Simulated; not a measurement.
# F6ZrVCl, PBE: a self-consistent calculation at fixed positions

Program: an electronic-structure code (development build), plane waves with its own PAW datasets. The cell is a crystal's, with a point defect. It was generated, and needn't be a real material.

## Input

Lengths are in Å, energies in eV and positions fractional. Keys for the starting density, mixing and convergence are left out.

```yaml
crystal:
  lattice:
    - [-0.116252, 4.767779, 4.647929]
    - [4.065258, 0.064321, 4.467355]
    - [4.064414, 4.586362, 0.065165]
  atoms:
    - { symbol: F, position: [0.244782, 0.748456, 0.249146] }
    - { symbol: F, position: [0.240937, 0.757545, 0.757564] }
    - { symbol: F, position: [0.747374, 0.251198, 0.749628] }
    - { symbol: F, position: [0.747712, 0.241596, 0.254512] }
    - { symbol: F, position: [0.250409, 0.244564, 0.746283] }
    - { symbol: F, position: [0.750977, 0.75873, 0.240538] }
    - { symbol: Zr, position: [0.993486, 0.001899, 0.999264] }
    - { symbol: V, position: [0.491602, 0.501677, 0.498745] }
    - { symbol: Cl, position: [0.219544, 0.287315, 0.227991] }
kpoints:
  mp_grid: { grid: [4, 4, 4], shift: [0.5, 0.0, 0.5] }
magnetization:
  spin_polarized: true
scf:
  occupations: { method: fermi_dirac }
hamiltonian:
  pseudopotentials: { kind: paw }
  xc: pbe
basis:
  ecutwfc: 420
```

## Result

- Free energy: -13032.4615 eV per cell, -1448.0513 eV per atom (its zero depends on the PAW datasets)
- Energy extrapolated to zero smearing: -13032.3496 eV per cell
- Valence electrons: 74
- k-points at the start of the run: 32
- Spin: collinear
- Total spin moment of the cell: about -2.0 μB

Electrons near each atom are the smooth valence density's integral over a sphere (radii in Å: F 0.96, Zr 1.40, V 1.40, Cl 1.28). The spheres may overlap, only waves up to 11 Å⁻¹ are summed, and the values aren't ionic charges. The spin moments are the program's own, from other spheres that don't overlap.

| Atom | Electrons | Spin moment, μB |
|---|---|---|
| F 1 | 6.63 | 0.03 |
| F 2 | 6.72 | 0.00 |
| F 3 | 6.63 | 0.02 |
| F 4 | 6.72 | 0.00 |
| F 5 | 6.65 | 0.01 |
| F 6 | 6.65 | 0.01 |
| Zr 7 | 9.71 | -0.01 |
| V 8 | 11.49 | -2.03 |
| Cl 9 | 6.02 | 0.45 |

Long-wave Fourier components of the smooth valence density, as its integral over the cell times exp(-iG·r), in electrons:

| h k l | d, Å | Re | Im |
|---|---|---|---|
| 1 0 0 | 5.274 | -0.43 | -5.81 |
| 1 1 1 | 5.085 | -1.37 | 5.38 |
| 0 0 1 | 5.011 | -0.82 | -5.56 |
| 0 1 0 | 5.009 | -2.12 | -5.43 |
| 1 0 1 | 4.639 | 25.8 | -0.65 |
| 1 1 0 | 4.519 | 25.3 | 1.90 |
| 0 1 1 | 4.121 | 24.7 | 1.29 |
| 2 1 1 | 3.326 | 7.15 | 2.04 |
| 0 1 -1 | 3.154 | 6.65 | -0.53 |
| 1 -1 0 | 3.121 | 6.48 | 1.80 |
| 1 0 -1 | 3.085 | 6.72 | 0.72 |
| 1 1 2 | 3.042 | 6.47 | 2.35 |
| 1 2 1 | 3.007 | 6.50 | 0.11 |
| 2 0 1 | 2.828 | -4.03 | 2.27 |

This state isn't known to be the ground state.
